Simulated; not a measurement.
# C2NPH6, revPBE: a self-consistent calculation at fixed positions

Program: an electronic-structure code (development build), plane waves with its own PAW datasets. The system is an isolated atom, molecule or cluster in a periodic box.

## Input

Lengths are in Å, energies in eV and positions fractional. Keys for the starting density, mixing and convergence are left out.

```yaml
crystal:
  lattice:
    - [14.35199, 0.0, 0.0]
    - [0.0, 13.441973, 0.0]
    - [0.0, 0.0, 13.566802]
  atoms:
    - { symbol: C, position: [0.437561333, 0.520774867, 0.413403297] }
    - { symbol: "N", position: [0.494627338, 0.581189819, 0.457948011] }
    - { symbol: C, position: [0.58547076, 0.544159498, 0.485931475] }
    - { symbol: P, position: [0.575205705, 0.485010929, 0.610199256] }
    - { symbol: H, position: [0.456774677, 0.442910401, 0.400764697] }
    - { symbol: H, position: [0.368474981, 0.548210199, 0.389800744] }
    - { symbol: H, position: [0.631525019, 0.606579392, 0.490557188] }
    - { symbol: H, position: [0.612705802, 0.493361045, 0.433016909] }
    - { symbol: H, position: [0.6089309, 0.393420608, 0.581026169] }
    - { symbol: H, position: [0.484677051, 0.464107825, 0.602497923] }
kpoints:
  mp_grid: { grid: [1, 1, 1], shift: [0.0, 0.0, 0.0] }
magnetization:
  spin_polarized: false
scf:
  occupations: { method: fermi_dirac }
  lower_state_search: "off"
hamiltonian:
  pseudopotentials: { kind: paw }
  xc: revpbe
basis:
  ecutwfc: 420
```

## Result

- Free energy: -1742.2696 eV per cell, -174.2270 eV per atom (its zero depends on the PAW datasets)
- Energy extrapolated to zero smearing: -1742.2696 eV per cell
- Valence electrons: 24
- k-points at the start of the run: 1
- Spin: not polarised

Electrons near each atom are the smooth valence density's integral over a sphere (radii in Å: C 1.06, N 1.02, P 1.39, H 0.66). The spheres may overlap, only waves up to 11 Å⁻¹ are summed, and the values aren't ionic charges.

| Atom | Electrons |
|---|---|
| C 1 | 4.67 |
| N 2 | 5.36 |
| C 3 | 4.69 |
| P 4 | 5.23 |
| H 5 | 0.87 |
| H 6 | 0.86 |
| H 7 | 0.91 |
| H 8 | 0.92 |
| H 9 | 0.78 |
| H 10 | 0.82 |

Long-wave Fourier components of the smooth valence density, as its integral over the cell times exp(-iG·r), in electrons:

| h k l | d, Å | Re | Im |
|---|---|---|---|
| 1 0 0 | 14.352 | -20.9 | 3.42 |
| 0 0 1 | 13.567 | -20.6 | -1.10 |
| 0 1 0 | 13.442 | -21.9 | 3.34 |
| 1 0 1 | 9.859 | 15.5 | -1.98 |
| 1 0 -1 | 9.859 | 20.5 | -4.14 |
| 1 1 0 | 9.811 | 19.1 | -6.04 |
| 1 -1 0 | 9.811 | 19.0 | 0.00 |
| 0 1 1 | 9.549 | 20.4 | -2.31 |
| 0 1 -1 | 9.549 | 17.0 | -4.29 |
| 1 1 1 | 7.950 | -15.3 | 4.87 |
| 1 1 -1 | 7.950 | -17.1 | 6.50 |
| 1 -1 1 | 7.950 | -12.7 | -1.40 |
| 1 -1 -1 | 7.950 | -20.2 | 0.82 |
| 2 0 0 | 7.176 | 13.4 | -4.87 |

This state isn't known to be the ground state.
